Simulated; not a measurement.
# Li8Ba4Cl4, r2SCAN: a self-consistent calculation at fixed positions

Program: an electronic-structure code (development build), plane waves with its own PAW datasets. The cell is a known structure type with other elements put in, at an estimated volume. It was generated, and needn't be a real material.

## Input

Lengths are in Å, energies in eV and positions fractional. Keys for the starting density, mixing and convergence are left out.

```yaml
crystal:
  lattice:
    - [6.54685, 0.0, 0.0]
    - [7.6e-05, 6.54685, 0.0]
    - [3.8e-05, 3.8e-05, 8.612525]
  atoms:
    - { symbol: Li, position: [0.7501, 0.2501, 0.66262] }
    - { symbol: Li, position: [0.2499, 0.7499, 0.66262] }
    - { symbol: Li, position: [0.2501, 0.2499, 0.66261] }
    - { symbol: Li, position: [0.7499, 0.7501, 0.66261] }
    - { symbol: Li, position: [0.2501, 0.7501, 0.16262] }
    - { symbol: Li, position: [0.7499, 0.2499, 0.16261] }
    - { symbol: Li, position: [0.7501, 0.7499, 0.16261] }
    - { symbol: Li, position: [0.2499, 0.2501, 0.16261] }
    - { symbol: Ba, position: [0.0, 0.0, 0.50689] }
    - { symbol: Ba, position: [0.5, 0.5, 0.50689] }
    - { symbol: Ba, position: [0.5, 0.5, 0.00689] }
    - { symbol: Ba, position: [0.0, 0.0, 0.00689] }
    - { symbol: Cl, position: [0.0, 0.5, 0.258] }
    - { symbol: Cl, position: [0.5, 0.0, 0.258] }
    - { symbol: Cl, position: [0.5, 0.0, 0.758] }
    - { symbol: Cl, position: [0.0, 0.5, 0.758] }
kpoints:
  mp_grid: { grid: [3, 3, 2], shift: [0.0, 0.0, 0.5] }
magnetization:
  spin_polarized: false
scf:
  occupations: { method: fermi_dirac }
  lower_state_search: "off"
hamiltonian:
  pseudopotentials: { kind: paw }
  xc: r2scan
basis:
  ecutwfc: 500
```

## Result

- Free energy: -29833.1142 eV per cell, -1864.5696 eV per atom (its zero depends on the PAW datasets)
- Energy extrapolated to zero smearing: -29832.9606 eV per cell
- Valence electrons: 92
- k-points at the start of the run: 6
- Spin: not polarised

Electrons near each atom are the smooth valence density's integral over a sphere (radii in Å: Li 1.40, Ba 1.40, Cl 1.28). The spheres may overlap, only waves up to 11 Å⁻¹ are summed, and the values aren't ionic charges.

| Atom | Electrons |
|---|---|
| Li 1 | 2.84 |
| Li 2 | 2.84 |
| Li 3 | 2.84 |
| Li 4 | 2.84 |
| Li 5 | 2.84 |
| Li 6 | 2.84 |
| Li 7 | 2.84 |
| Li 8 | 2.84 |
| Ba 9 | 7.51 |
| Ba 10 | 7.51 |
| Ba 11 | 7.51 |
| Ba 12 | 7.51 |
| Cl 13 | 6.22 |
| Cl 14 | 6.22 |
| Cl 15 | 6.22 |
| Cl 16 | 6.22 |

Long-wave Fourier components of the smooth valence density, as its integral over the cell times exp(-iG·r), in electrons:

| h k l | d, Å | Re | Im |
|---|---|---|---|
| 1 1 0 | 4.629 | 3.32 | 0.00 |
| 1 -1 0 | 4.629 | 3.32 | 0.00 |
| 0 0 2 | 4.306 | -5.23 | -15.2 |
| 0 2 0 | 3.273 | 16.1 | 0.00 |
| 2 0 0 | 3.273 | 16.1 | 0.00 |
| 1 1 2 | 3.153 | 29.3 | -2.76 |
| 1 1 -2 | 3.153 | 29.3 | 2.76 |
| 1 -1 -2 | 3.153 | 29.3 | 2.76 |
| 1 -1 2 | 3.153 | 29.3 | -2.76 |
| 0 2 2 | 2.606 | 4.16 | 12.1 |
| 2 0 2 | 2.606 | 4.16 | 12.1 |
| 0 2 -2 | 2.606 | 4.16 | -12.1 |
| 2 0 -2 | 2.606 | 4.16 | -12.1 |

This state isn't known to be the ground state.
